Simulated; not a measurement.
# ScMn, a composed functional: a self-consistent calculation at fixed positions

Program: an electronic-structure code (development build), plane waves with its own PAW datasets. The cell is a known structure type with other elements put in, then strained and with its atoms displaced. It was generated, and needn't be a real material.

## Input

Lengths are in Å, energies in eV and positions fractional. Keys for the starting density, mixing and convergence are left out.

```yaml
crystal:
  lattice:
    - [3.127817, -0.001337, -0.014707]
    - [-0.001337, 3.138658, 0.012674]
    - [-0.014707, 0.012674, 3.155156]
  atoms:
    - { symbol: Sc, position: [0.466258, 0.489071, 0.523465] }
    - { symbol: Mn, position: [0.019368, 0.005756, 0.989565] }
kpoints:
  mp_grid: { grid: [6, 6, 6], shift: [0.5, 0.5, 0.0] }
magnetization:
  spin_polarized: false
scf:
  occupations: { method: fermi_dirac, width: 0.0344 }
  lower_state_search: "off"
hamiltonian:
  pseudopotentials: { kind: paw }
  xc:
    exchange: { pbe: { weight: 1.0, kappa: 0.888, mu: 0.1409 } }
    correlation: lda
basis:
  ecutwfc: 420
```

## Result

- Free energy: -6032.5871 eV per cell, -3016.2935 eV per atom (its zero depends on the PAW datasets)
- Energy extrapolated to zero smearing: -6032.5753 eV per cell
- Valence electrons: 26
- k-points at the start of the run: 108
- Spin: not polarised

Electrons near each atom are the smooth valence density's integral over a sphere (radii in Å: Sc 1.40, Mn 1.40). The spheres may overlap, only waves up to 11 Å⁻¹ are summed, and the values aren't ionic charges.

| Atom | Electrons |
|---|---|
| Sc 1 | 9.93 |
| Mn 2 | 14.63 |

Long-wave Fourier components of the smooth valence density, as its integral over the cell times exp(-iG·r), in electrons:

| h k l | d, Å | Re | Im |
|---|---|---|---|
| 0 0 1 | 3.155 | 4.16 | 1.71 |
| 0 1 0 | 3.139 | 4.13 | -0.85 |
| 1 0 0 | 3.128 | 4.19 | -2.72 |
| 0 1 1 | 2.234 | 13.0 | -0.12 |
| 1 0 -1 | 2.232 | 12.6 | 0.10 |
| 1 -1 0 | 2.216 | 12.9 | -0.04 |
| 0 1 -1 | 2.216 | 12.8 | 0.16 |
| 1 1 0 | 2.215 | 12.7 | -0.02 |
| 1 0 1 | 2.211 | 12.9 | -0.16 |
| 1 -1 -1 | 1.824 | 3.24 | -2.03 |
| 1 1 -1 | 1.813 | 3.30 | -2.94 |
| 1 1 1 | 1.812 | 3.16 | -1.08 |
| 1 -1 1 | 1.803 | 3.14 | -0.12 |
| 0 0 2 | 1.577 | 8.13 | -0.04 |

This state isn't known to be the ground state.
